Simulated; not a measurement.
# Yb2Ce2Se6, PBE: a self-consistent calculation at fixed positions

Program: an electronic-structure code (development build), plane waves with its own PAW datasets. The cell is strained, with displaced atoms. It was generated, and needn't be a real material.

## Input

Lengths are in Å, energies in eV and positions fractional. Keys for the starting density, mixing and convergence are left out.

```yaml
crystal:
  lattice:
    - [4.099232, 0.030207, -0.047285]
    - [2.000571, -6.807863, -0.051185]
    - [0.116174, -0.041678, -10.077979]
  atoms:
    - { symbol: Yb, position: [0.011633, 0.996952, 0.997326], spin: 1.0 }
    - { symbol: Yb, position: [0.998989, 0.001753, 0.498983], spin: -1.0 }
    - { symbol: Ce, position: [0.751651, 0.506079, 0.756341], spin: 1.0 }
    - { symbol: Ce, position: [0.248726, 0.4853, 0.245907], spin: -1.0 }
    - { symbol: Se, position: [0.092386, 0.825884, 0.752636] }
    - { symbol: Se, position: [0.905674, 0.173725, 0.251164] }
    - { symbol: Se, position: [0.347396, 0.288454, 0.944906] }
    - { symbol: Se, position: [0.661989, 0.707204, 0.44193] }
    - { symbol: Se, position: [0.647165, 0.7011, 0.062909] }
    - { symbol: Se, position: [0.359294, 0.292588, 0.558081] }
kpoints:
  mp_grid: { grid: [5, 3, 2], shift: [0.5, 0.0, 0.5] }
magnetization:
  spin_polarized: true
scf:
  occupations: { method: fermi_dirac, width: 0.0272 }
hamiltonian:
  pseudopotentials: { kind: paw }
  xc: pbe
basis:
  ecutwfc: 420
```

## Result

- Free energy: -73572.8376 eV per cell, -7357.2838 eV per atom (its zero depends on the PAW datasets)
- Energy extrapolated to zero smearing: -73572.8085 eV per cell
- Valence electrons: 168
- k-points at the start of the run: 15
- Spin: collinear
- Total spin moment of the cell: about 0.0 μB

Electrons near each atom are the smooth valence density's integral over a sphere (radii in Å: Yb 1.40, Ce 1.40, Se 1.40). The spheres may overlap, only waves up to 11 Å⁻¹ are summed, and the values aren't ionic charges. The spin moments are the program's own, from other spheres that don't overlap.

| Atom | Electrons | Spin moment, μB |
|---|---|---|
| Yb 1 | 22.00 | 0.35 |
| Yb 2 | 21.99 | 0.38 |
| Ce 3 | 9.18 | -0.61 |
| Ce 4 | 9.18 | -0.45 |
| Se 5 | 15.13 | 0.04 |
| Se 6 | 15.13 | 0.04 |
| Se 7 | 15.05 | 0.04 |
| Se 8 | 15.00 | 0.06 |
| Se 9 | 15.03 | 0.04 |
| Se 10 | 15.02 | 0.06 |

Long-wave Fourier components of the smooth valence density, as its integral over the cell times exp(-iG·r), in electrons:

| h k l | d, Å | Re | Im |
|---|---|---|---|
| 0 0 1 | 10.076 | 0.76 | -0.47 |
| 0 1 0 | 6.822 | 22.3 | -0.58 |
| 0 1 1 | 5.671 | -7.41 | 1.13 |
| 0 1 -1 | 5.627 | 6.12 | -0.23 |
| 0 0 2 | 5.038 | 37.9 | 0.84 |
| 0 1 2 | 4.069 | 29.2 | 1.28 |
| 0 1 -2 | 4.036 | 29.3 | -2.26 |
| 1 0 0 | 3.941 | 29.0 | -0.40 |
| 1 1 0 | 3.909 | 26.8 | -0.68 |
| 1 0 1 | 3.695 | 15.8 | -2.59 |
| 1 1 1 | 3.675 | -13.4 | -1.48 |
| 1 0 -1 | 3.646 | -16.1 | -3.08 |
| 1 1 -1 | 3.615 | 14.1 | -3.18 |
| 0 2 0 | 3.411 | -8.03 | -0.50 |

This state isn't known to be the ground state. An open f shell has many self-consistent states, and a run often ends in a higher one.
